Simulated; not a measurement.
# Si2Os2Ho, PBE +U: a self-consistent calculation at fixed positions

Program: an electronic-structure code (development build), plane waves with its own PAW datasets. The cell is a known structure type with other elements put in, at an estimated volume. It was generated, and needn't be a real material.

## Input

Lengths are in Å, energies in eV and positions fractional. Keys for the starting density, mixing and convergence are left out.

```yaml
crystal:
  lattice:
    - [0.0, 4.117992, 0.0]
    - [4.117992, 0.0, 0.0]
    - [2.0589965, 2.0589965, -4.8852136]
  atoms:
    - { symbol: Si, position: [0.375, 0.375, 0.25] }
    - { symbol: Si, position: [0.625, 0.625, 0.75] }
    - { symbol: Os, position: [0.75, 0.25, 0.5], spin: 2.0 }
    - { symbol: Os, position: [0.25, 0.75, 0.5], spin: 2.0 }
    - { symbol: Ho, position: [0.0, 0.0, 0.0], spin: 4.0 }
kpoints:
  mp_grid: { grid: [5, 5, 4], shift: [0.0, 0.0, 0.0] }
magnetization:
  spin_polarized: true
scf:
  occupations: { method: fermi_dirac }
hamiltonian:
  pseudopotentials: { kind: paw }
  xc: pbe
  hubbard:
    projectors: atomic
    sites: [{ species: Ho, l: f, u: 4.79, j: 0.84 }]
basis:
  ecutwfc: 420
```

## Result

- Free energy: -35364.0429 eV per cell, -7072.8086 eV per atom (its zero depends on the PAW datasets)
- Energy extrapolated to zero smearing: -35363.9935 eV per cell
- Valence electrons: 61
- k-points at the start of the run: 51 (the crystal's symmetry wasn't imposed)
- Spin: collinear
- Total spin moment of the cell: about 4.1 μB

Electrons near each atom are the smooth valence density's integral over a sphere (radii in Å: Si 1.40, Os 1.40, Ho 1.40). The spheres may overlap, only waves up to 11 Å⁻¹ are summed, and the values aren't ionic charges. The spin moments are the program's own, from other spheres that don't overlap.

| Atom | Electrons | Spin moment, μB |
|---|---|---|
| Si 1 | 4.15 | 0.00 |
| Si 2 | 4.15 | 0.00 |
| Os 3 | 15.16 | 0.00 |
| Os 4 | 15.16 | 0.00 |
| Ho 5 | 18.75 | 4.04 |

Eigenvalues of the Hubbard occupation matrices (spin up; spin down):

- Ho 5 4f: 1.00 1.00 1.00 1.00 1.00 1.00 1.00; 0.01 0.01 0.01 0.01 1.00 1.00 1.00

Long-wave Fourier components of the smooth valence density, as its integral over the cell times exp(-iG·r), in electrons:

| h k l | d, Å | Re | Im |
|---|---|---|---|
| 0 0 1 | 4.885 | -8.47 | 0.00 |
| 0 1 1 | 3.795 | 12.8 | 0.00 |
| 1 0 1 | 3.795 | 12.8 | 0.00 |
| 0 1 0 | 3.795 | 12.8 | 0.00 |
| 1 0 0 | 3.795 | 12.8 | 0.00 |
| 1 -1 0 | 2.912 | -2.57 | 0.00 |
| 1 1 1 | 2.912 | -2.57 | 0.00 |
| 0 1 2 | 2.554 | 12.7 | 0.00 |
| 1 0 2 | 2.554 | 12.7 | 0.00 |
| 0 1 -1 | 2.554 | 12.7 | 0.00 |
| 1 0 -1 | 2.554 | 12.7 | 0.00 |
| 1 1 2 | 2.501 | 26.1 | 0.00 |
| 1 -1 1 | 2.501 | 26.2 | 0.00 |
| 1 -1 -1 | 2.501 | 26.2 | 0.00 |

This state isn't known to be the ground state. An open f shell has many self-consistent states, and a run often ends in a higher one.
